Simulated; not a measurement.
# Rh4In2Lu4, a composed functional: a self-consistent calculation at fixed positions

Program: an electronic-structure code (development build), plane waves with its own PAW datasets. The cell is a known structure type with other elements put in, then strained and with its atoms displaced. It was generated, and needn't be a real material.

## Input

Lengths are in Å, energies in eV and positions fractional. Keys for the starting density, mixing and convergence are left out.

```yaml
crystal:
  lattice:
    - [5.035886, 2.81434, 0.058055]
    - [5.058192, -2.852577, 0.072077]
    - [1.757256, 0.011881, -7.544673]
  atoms:
    - { symbol: Rh, position: [0.239965, 0.023806, 0.982386] }
    - { symbol: Rh, position: [0.985512, 0.648493, 0.535066] }
    - { symbol: Rh, position: [0.713854, 0.98366, 0.031384] }
    - { symbol: Rh, position: [0.048935, 0.254855, 0.489742] }
    - { symbol: In, position: [0.113613, 0.882218, 0.748051] }
    - { symbol: In, position: [0.876901, 0.134714, 0.285961] }
    - { symbol: Lu, position: [0.493619, 0.178576, 0.695126] }
    - { symbol: Lu, position: [0.857389, 0.46088, 0.83149] }
    - { symbol: Lu, position: [0.501459, 0.771616, 0.36036] }
    - { symbol: Lu, position: [0.164644, 0.508118, 0.148973] }
kpoints:
  mp_grid: { grid: [4, 4, 3], shift: [0.0, 0.0, 0.5] }
magnetization:
  spin_polarized: false
scf:
  occupations: { method: fermi_dirac }
  lower_state_search: "off"
hamiltonian:
  pseudopotentials: { kind: paw }
  xc: { exchange: b88, correlation: lda }
basis:
  ecutwfc: 420
```

## Result

- Free energy: -96631.9970 eV per cell, -9663.1997 eV per atom (its zero depends on the PAW datasets)
- Energy extrapolated to zero smearing: -96631.8958 eV per cell
- Valence electrons: 194
- k-points at the start of the run: 26
- Spin: not polarised

Electrons near each atom are the smooth valence density's integral over a sphere (radii in Å: Rh 1.40, In 1.40, Lu 1.40). The spheres may overlap, only waves up to 11 Å⁻¹ are summed, and the values aren't ionic charges.

| Atom | Electrons |
|---|---|
| Rh 1 | 16.49 |
| Rh 2 | 16.67 |
| Rh 3 | 16.32 |
| Rh 4 | 16.82 |
| In 5 | 11.83 |
| In 6 | 11.76 |
| Lu 7 | 22.91 |
| Lu 8 | 23.10 |
| Lu 9 | 22.83 |
| Lu 10 | 22.85 |

Long-wave Fourier components of the smooth valence density, as its integral over the cell times exp(-iG·r), in electrons:

| h k l | d, Å | Re | Im |
|---|---|---|---|
| 0 0 1 | 7.567 | -0.27 | 6.95 |
| 0 1 0 | 4.931 | 4.35 | -6.46 |
| 1 1 0 | 4.930 | -31.3 | -6.83 |
| 1 0 0 | 4.895 | 22.4 | -5.19 |
| 1 1 1 | 4.607 | -0.91 | 3.50 |
| 0 1 1 | 4.341 | 28.3 | -1.38 |
| 1 0 1 | 4.334 | -7.97 | 1.20 |
| 0 1 -1 | 3.950 | -14.5 | -7.79 |
| 1 0 -1 | 3.917 | 12.9 | -3.91 |
| 0 0 2 | 3.783 | -3.24 | 2.67 |
| 1 1 -1 | 3.777 | 2.29 | 16.8 |
| 1 1 2 | 3.370 | 52.5 | 2.81 |
| 1 0 2 | 3.168 | -5.39 | -10.5 |
| 0 1 2 | 3.163 | -1.84 | 10.3 |

This state isn't known to be the ground state.
